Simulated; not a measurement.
# Ag3Sr3As3, PBE: a self-consistent calculation at fixed positions

Program: an electronic-structure code (development build), plane waves with its own PAW datasets. The cell is a known structure type with other elements put in, then strained and with its atoms displaced. It was generated, and needn't be a real material.

## Input

Lengths are in Å, energies in eV and positions fractional. Keys for the starting density, mixing and convergence are left out.

```yaml
crystal:
  lattice:
    - [7.492815, -0.013974, 0.017349]
    - [-3.75851, 6.446172, 0.009461]
    - [0.010283, 0.012412, 4.419064]
  atoms:
    - { symbol: Ag, position: [0.273832, 0.032863, 0.065017] }
    - { symbol: Ag, position: [0.71847, 0.750888, 0.113151] }
    - { symbol: Ag, position: [0.01377, 0.273867, 0.954179] }
    - { symbol: Sr, position: [0.609883, 0.03125, 0.41768] }
    - { symbol: Sr, position: [0.381824, 0.417458, 0.487102] }
    - { symbol: Sr, position: [0.05821, 0.649583, 0.49859] }
    - { symbol: As, position: [0.358403, 0.640599, 0.018312] }
    - { symbol: As, position: [0.660077, 0.30363, 0.960656] }
    - { symbol: As, position: [0.058314, 0.989249, 0.40634] }
kpoints:
  mp_grid: { grid: [3, 3, 4], shift: [0.5, 0.0, 0.5] }
magnetization:
  spin_polarized: false
scf:
  occupations: { method: fermi_dirac }
  lower_state_search: "off"
hamiltonian:
  pseudopotentials: { kind: paw }
  xc: pbe
basis:
  ecutwfc: 420
```

## Result

- Free energy: -47975.3929 eV per cell, -5330.5992 eV per atom (its zero depends on the PAW datasets)
- Energy extrapolated to zero smearing: -47975.3917 eV per cell
- Valence electrons: 132
- k-points at the start of the run: 18
- Spin: not polarised

Electrons near each atom are the smooth valence density's integral over a sphere (radii in Å: Ag 1.40, Sr 1.40, As 1.40). The spheres may overlap, only waves up to 11 Å⁻¹ are summed, and the values aren't ionic charges.

| Atom | Electrons |
|---|---|
| Ag 1 | 18.46 |
| Ag 2 | 18.16 |
| Ag 3 | 18.03 |
| Sr 4 | 8.17 |
| Sr 5 | 8.21 |
| Sr 6 | 8.19 |
| As 7 | 14.31 |
| As 8 | 14.13 |
| As 9 | 14.63 |

Long-wave Fourier components of the smooth valence density, as the integral over the cell of the density times exp(-iG·r), in electrons:

| h k l | d, Å | Re | Im |
|---|---|---|---|
| 1 -1 0 | 6.487 | 11.9 | 1.66 |
| 1 0 0 | 6.466 | 3.32 | -8.79 |
| 0 1 0 | 6.439 | 10.9 | -3.85 |
| 0 0 1 | 4.419 | 35.9 | -21.1 |
| 2 -1 0 | 3.746 | 3.34 | 2.85 |
| 1 -2 0 | 3.731 | 13.0 | -36.5 |
| 1 1 0 | 3.719 | 7.81 | -15.3 |
| 1 0 1 | 3.660 | -9.94 | 5.80 |
| 1 -1 1 | 3.654 | -9.29 | -6.08 |
| 0 1 1 | 3.653 | 9.54 | -23.5 |
| 1 -1 -1 | 3.650 | 1.92 | 23.5 |
| 1 0 -1 | 3.637 | -9.28 | 0.46 |
| 0 1 -1 | 3.634 | -21.4 | 6.39 |
| 2 -2 0 | 3.244 | -10.2 | 2.72 |

This state isn't known to be the ground state.
